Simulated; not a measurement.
# Mo2Se8, r2SCAN: a self-consistent calculation at fixed positions

Program: an electronic-structure code (development build), plane waves with its own PAW datasets. The cell is a known structure type with other elements put in, at an estimated volume. It was generated, and needn't be a real material.

## Input

Lengths are in Å, energies in eV and positions fractional. Keys for the starting density, mixing and convergence are left out.

```yaml
crystal:
  lattice:
    - [6.055029, 0.0, 0.0]
    - [0.0, 6.055029, 0.0]
    - [0.0, 0.0, 6.370879]
  atoms:
    - { symbol: Mo, position: [0.0, 0.0, 0.25] }
    - { symbol: Mo, position: [0.0, 0.0, 0.75] }
    - { symbol: Se, position: [0.2359, 0.0921, 0.0] }
    - { symbol: Se, position: [0.9079, 0.2359, 0.0] }
    - { symbol: Se, position: [0.7641, 0.9079, 0.0] }
    - { symbol: Se, position: [0.0921, 0.7641, 0.0] }
    - { symbol: Se, position: [0.2359, 0.9079, 0.5] }
    - { symbol: Se, position: [0.9079, 0.7641, 0.5] }
    - { symbol: Se, position: [0.7641, 0.0921, 0.5] }
    - { symbol: Se, position: [0.0921, 0.2359, 0.5] }
kpoints:
  mp_grid: { grid: [3, 3, 3], shift: [0.0, 0.0, 0.0] }
magnetization:
  spin_polarized: false
scf:
  occupations: { method: cold, width: 0.0799 }
  lower_state_search: "off"
hamiltonian:
  pseudopotentials: { kind: paw }
  xc: r2scan
basis:
  ecutwfc: 500
```

## Result

- Free energy: -53735.9077 eV per cell, -5373.5908 eV per atom (its zero depends on the PAW datasets)
- Energy extrapolated to zero smearing: -53735.9077 eV per cell
- Valence electrons: 156
- k-points at the start of the run: 6
- Spin: not polarised

Electrons near each atom are the smooth valence density's integral over a sphere (radii in Å: Mo 1.40, Se 1.40). The spheres may overlap, only waves up to 11 Å⁻¹ are summed, and the values aren't ionic charges.

| Atom | Electrons |
|---|---|
| Mo 1 | 15.11 |
| Mo 2 | 15.11 |
| Se 3 | 16.21 |
| Se 4 | 16.21 |
| Se 5 | 16.21 |
| Se 6 | 16.21 |
| Se 7 | 16.21 |
| Se 8 | 16.21 |
| Se 9 | 16.21 |
| Se 10 | 16.21 |

Long-wave Fourier components of the smooth valence density, as its integral over the cell times exp(-iG·r), in electrons:

| h k l | d, Å | Re | Im |
|---|---|---|---|
| 0 1 0 | 6.055 | 76.9 | 0.00 |
| 1 0 0 | 6.055 | 76.9 | 0.00 |
| 1 1 0 | 4.282 | 28.5 | 0.00 |
| 1 -1 0 | 4.282 | 28.5 | 0.00 |
| 0 0 2 | 3.185 | 73.5 | 0.00 |
| 0 2 0 | 3.027 | -9.37 | 0.00 |
| 2 0 0 | 3.027 | -9.37 | 0.00 |
| 0 1 2 | 2.819 | 23.7 | 0.00 |
| 0 1 -2 | 2.819 | 23.7 | 0.00 |
| 1 0 2 | 2.819 | 23.7 | 0.00 |
| 1 0 -2 | 2.819 | 23.7 | 0.00 |
| 1 2 0 | 2.708 | -17.7 | 0.00 |
| 1 -2 0 | 2.708 | -17.7 | 0.00 |
| 2 1 0 | 2.708 | -17.7 | 0.00 |

This state isn't known to be the ground state.
